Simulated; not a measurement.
# Ir4Cd12, r2SCAN +U: a self-consistent calculation at fixed positions

Program: an electronic-structure code (development build), plane waves with its own PAW datasets. The cell is a slab in vacuum. It was generated, and needn't be a real material.

## Input

Lengths are in Å, energies in eV and positions fractional. Keys for the starting density, mixing and convergence are left out.

```yaml
crystal:
  lattice:
    - [4.52085, 0.0, 0.0]
    - [-2.566329, -9.319575, 0.0]
    - [0.0, 0.0, 24.72829729]
  atoms:
    - { symbol: Ir, position: [0.123476, 0.255163, 0.34373576], spin: 1.0 }
    - { symbol: Ir, position: [0.171816, 0.341125, 0.50855525], spin: 1.0 }
    - { symbol: Ir, position: [0.889658, 0.799449, 0.38085665], spin: 1.0 }
    - { symbol: Ir, position: [0.938381, 0.902113, 0.55304372], spin: 1.0 }
    - { symbol: Cd, position: [0.03795, 0.080236, 0.44383212] }
    - { symbol: Cd, position: [0.072601, 0.19345, 0.61319813] }
    - { symbol: Cd, position: [0.517336, 0.019174, 0.36018417] }
    - { symbol: Cd, position: [0.543543, 0.140618, 0.52418824] }
    - { symbol: Cd, position: [0.236291, 0.547797, 0.40481308] }
    - { symbol: Cd, position: [0.331628, 0.664982, 0.57201081] }
    - { symbol: Cd, position: [0.776123, 0.602737, 0.48260896] }
    - { symbol: Cd, position: [0.823982, 0.717645, 0.65626424] }
    - { symbol: Cd, position: [0.652656, 0.319229, 0.42007131] }
    - { symbol: Cd, position: [0.685518, 0.423084, 0.58530425] }
    - { symbol: Cd, position: [0.427461, 0.834747, 0.47272415] }
    - { symbol: Cd, position: [0.476634, 0.940848, 0.63387491] }
kpoints:
  mp_grid: { grid: [4, 2, 1], shift: [0.0, 0.0, 0.0] }
magnetization:
  spin_polarized: true
scf:
  occupations: { method: fermi_dirac, width: 0.0159 }
hamiltonian:
  pseudopotentials: { kind: paw }
  xc: r2scan
  hubbard:
    projectors: all-electron-ortho-atomic
    sites: [{ species: Ir, l: d, u_eff: 3.4 }]
efield:
  axis: 3
  dipole_correction: true
basis:
  ecutwfc: 500
```

## Result

- Free energy: -146995.1471 eV per cell, -9187.1967 eV per atom (its zero depends on the PAW datasets)
- Energy extrapolated to zero smearing: -146995.1448 eV per cell
- Valence electrons: 308
- k-points at the start of the run: 6
- Spin: collinear

Electrons near each atom are the smooth valence density's integral over a sphere (radii in Å: Ir 1.40, Cd 1.40). The spheres may overlap, only waves up to 11 Å⁻¹ are summed, and the values aren't ionic charges. The spin moments are the program's own, from other spheres that don't overlap.

| Atom | Electrons | Spin moment, μB |
|---|---|---|
| Ir 1 | 15.46 | 1.76 |
| Ir 2 | 15.80 | -0.02 |
| Ir 3 | 15.44 | 1.76 |
| Ir 4 | 15.69 | 0.89 |
| Cd 5 | 18.69 | -0.01 |
| Cd 6 | 18.59 | -0.01 |
| Cd 7 | 18.60 | -0.02 |
| Cd 8 | 18.67 | -0.01 |
| Cd 9 | 18.60 | -0.01 |
| Cd 10 | 18.65 | 0.00 |
| Cd 11 | 18.65 | -0.01 |
| Cd 12 | 18.60 | 0.00 |
| Cd 13 | 18.64 | -0.01 |
| Cd 14 | 18.63 | -0.01 |
| Cd 15 | 18.66 | -0.01 |
| Cd 16 | 18.63 | -0.01 |

Long-wave Fourier components of the smooth valence density, as its integral over the cell times exp(-iG·r), in electrons:

| h k l | d, Å | Re | Im |
|---|---|---|---|
| 0 0 1 | 24.728 | -253 | -1.41 |
| 0 0 2 | 12.364 | 123 | 1.86 |
| 0 1 0 | 9.320 | 18.6 | 0.28 |
| 0 1 1 | 8.721 | -30.9 | -0.46 |
| 0 1 -1 | 8.721 | 10.1 | 3.35 |
| 0 0 3 | 8.243 | 0.73 | -1.47 |
| 0 1 2 | 7.442 | 12.9 | -3.68 |
| 0 1 -2 | 7.442 | -27.2 | -5.73 |
| 0 0 4 | 6.182 | -58.1 | 1.20 |
| 0 1 3 | 6.174 | 19.1 | 7.52 |
| 0 1 -3 | 6.174 | 17.9 | 3.46 |
| 0 1 4 | 5.152 | -32.5 | -5.08 |
| 0 1 -4 | 5.152 | 7.56 | 2.17 |
| 0 0 5 | 4.946 | 44.3 | -1.81 |

This state isn't known to be the ground state.
